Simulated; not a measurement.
# Ba2CeWO6, a composed functional: a self-consistent calculation at fixed positions

Program: an electronic-structure code (development build), plane waves with its own PAW datasets. The cell is a known structure type with other elements put in, then strained and with its atoms displaced. It was generated, and needn't be a real material.

## Input

Lengths are in Å, energies in eV and positions fractional. Keys for the starting density, mixing and convergence are left out.

```yaml
crystal:
  lattice:
    - [-0.001125, 5.931622, -0.015093]
    - [5.91878, -0.001125, 0.008422]
    - [2.952869, 2.975928, -4.20495]
  atoms:
    - { symbol: Ba, position: [0.72587, 0.227585, 0.522511] }
    - { symbol: Ba, position: [0.257755, 0.782673, 0.482666] }
    - { symbol: Ce, position: [0.000497, 0.991227, 0.025795] }
    - { symbol: W, position: [0.486161, 0.49307, 0.022937] }
    - { symbol: O, position: [0.269025, 0.265437, 0.459118] }
    - { symbol: O, position: [0.683043, 0.692018, 0.583073] }
    - { symbol: O, position: [0.256996, 0.253341, 0.003427] }
    - { symbol: O, position: [0.257204, 0.722352, 0.006294] }
    - { symbol: O, position: [0.709484, 0.722502, 0.009346] }
    - { symbol: O, position: [0.742287, 0.278821, 0.009827] }
kpoints:
  mp_grid: { grid: [4, 4, 4], shift: [0.5, 0.0, 0.5] }
magnetization:
  spin_polarized: false
scf:
  occupations: { method: cold, width: 0.0107 }
  lower_state_search: standard
hamiltonian:
  pseudopotentials: { kind: paw }
  xc: { exchange: r2scan, correlation: pbesol }
basis:
  ecutwfc: 500
```

## Result

- Free energy: -32392.3970 eV per cell, -3239.2397 eV per atom (its zero depends on the PAW datasets)
- Energy extrapolated to zero smearing: -32392.3970 eV per cell
- Valence electrons: 82
- k-points at the start of the run: 32
- Spin: not polarised

Electrons near each atom are the smooth valence density's integral over a sphere (radii in Å: Ba 1.40, Ce 1.40, W 1.40, O 0.95). The spheres may overlap, only waves up to 11 Å⁻¹ are summed, and the values aren't ionic charges.

| Atom | Electrons |
|---|---|
| Ba 1 | 7.37 |
| Ba 2 | 7.38 |
| Ce 3 | 9.66 |
| W 4 | 13.86 |
| O 5 | 5.86 |
| O 6 | 5.85 |
| O 7 | 5.83 |
| O 8 | 5.83 |
| O 9 | 5.84 |
| O 10 | 5.79 |

Long-wave Fourier components of the smooth valence density, as its integral over the cell times exp(-iG·r), in electrons:

| h k l | d, Å | Re | Im |
|---|---|---|---|
| 1 0 1 | 4.858 | -5.95 | -0.81 |
| 0 1 0 | 4.845 | -5.78 | -0.50 |
| 1 0 0 | 4.834 | -8.69 | -1.58 |
| 0 1 1 | 4.832 | -7.68 | 0.27 |
| 0 0 1 | 4.202 | 17.2 | -2.01 |
| 1 -1 0 | 4.191 | 16.5 | -0.48 |
| 1 1 1 | 4.189 | 16.5 | -1.34 |
| 1 -1 1 | 2.975 | 9.79 | 0.02 |
| 1 1 2 | 2.969 | 9.44 | -4.44 |
| 2 0 1 | 2.966 | 9.42 | 0.49 |
| 1 1 0 | 2.964 | 10.6 | -2.58 |
| 0 2 1 | 2.959 | 9.63 | -0.44 |
| 1 -1 -1 | 2.959 | 10.1 | 1.35 |
| 1 0 2 | 2.538 | 0.90 | -0.32 |

This state isn't known to be the ground state.
